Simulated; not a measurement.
# LuO2Dy, LDA: a self-consistent calculation at fixed positions

Program: an electronic-structure code (development build), plane waves with its own PAW datasets. The cell is a known structure type with other elements put in, at an estimated volume. It was generated, and needn't be a real material.

## Input

Lengths are in Å, energies in eV and positions fractional. Keys for the starting density, mixing and convergence are left out.

```yaml
crystal:
  lattice:
    - [1.72048397, 2.97996304, 0.0]
    - [-1.72048397, 2.97996304, 0.0]
    - [0.0, -1.98663932, 5.87674732]
  atoms:
    - { symbol: Lu, position: [0.0, 0.0, 0.0] }
    - { symbol: O, position: [0.23, 0.23, 0.69] }
    - { symbol: O, position: [0.77, 0.77, 0.31] }
    - { symbol: Dy, position: [0.5, 0.5, 0.5], spin: 5, spin_axis: [1.0, 0.0, 0.0] }
kpoints:
  mp_grid: { grid: [6, 6, 3], shift: [0.0, 0.0, 0.5] }
magnetization:
  noncollinear: true
  spin_orbit: false
  spin_spiral: { q: [0.0, 0.0, 0.5] }
scf:
  occupations: { method: fermi_dirac, width: 0.0821 }
hamiltonian:
  pseudopotentials: { kind: paw }
  xc: lda
basis:
  ecutwfc: 420
```

## Result

- Free energy: -25999.7071 eV per cell, -6499.9268 eV per atom (its zero depends on the PAW datasets)
- Energy extrapolated to zero smearing: -25999.5762 eV per cell
- Valence electrons: 57
- k-points at the start of the run: 34
- Spin: spinor wavefunctions

Electrons near each atom are the smooth valence density's integral over a sphere (radii in Å: Lu 1.40, O 0.95, Dy 1.40). The spheres may overlap, only waves up to 11 Å⁻¹ are summed, and the values aren't ionic charges. The spin moments are the program's own, under a smooth weight round each atom that overlaps its neighbours', so an atom can show some of a neighbour's spin and they needn't add up to the total. Each is in the spiral's frame at its atom.

| Atom | Electrons | Spin moment (x, y, z), μB |
|---|---|---|
| Lu 1 | 22.84 | 0.00, 0.00, 0.00 |
| O 2 | 5.64 | 0.10, -0.07, 0.00 |
| O 3 | 5.64 | 0.10, 0.07, 0.00 |
| Dy 4 | 18.17 | 4.53, 0.00, 0.00 |

Long-wave Fourier components of the smooth valence density, as its integral over the cell times exp(-iG·r), in electrons:

| h k l | d, Å | Re | Im |
|---|---|---|---|
| 0 0 1 | 5.877 | 0.81 | 0.00 |
| 0 0 2 | 2.938 | 23.2 | 0.00 |
| 0 1 0 | 2.938 | 5.53 | 0.00 |
| 1 1 -1 | 2.938 | 5.53 | 0.00 |
| 1 0 0 | 2.938 | 5.53 | 0.00 |
| 0 1 -1 | 2.823 | 20.3 | 0.00 |
| 1 0 -1 | 2.823 | 20.3 | 0.00 |
| 1 1 0 | 2.823 | 20.3 | 0.00 |
| 0 1 1 | 2.469 | 32.6 | 0.00 |
| 1 1 -2 | 2.469 | 32.6 | 0.00 |
| 1 0 1 | 2.469 | 32.6 | 0.00 |
| 0 1 -2 | 2.276 | 8.43 | 0.00 |
| 1 1 1 | 2.276 | 8.43 | 0.00 |
| 1 0 -2 | 2.276 | 8.43 | 0.00 |

This state isn't known to be the ground state. An open f shell has many self-consistent states, and a run often ends in a higher one.
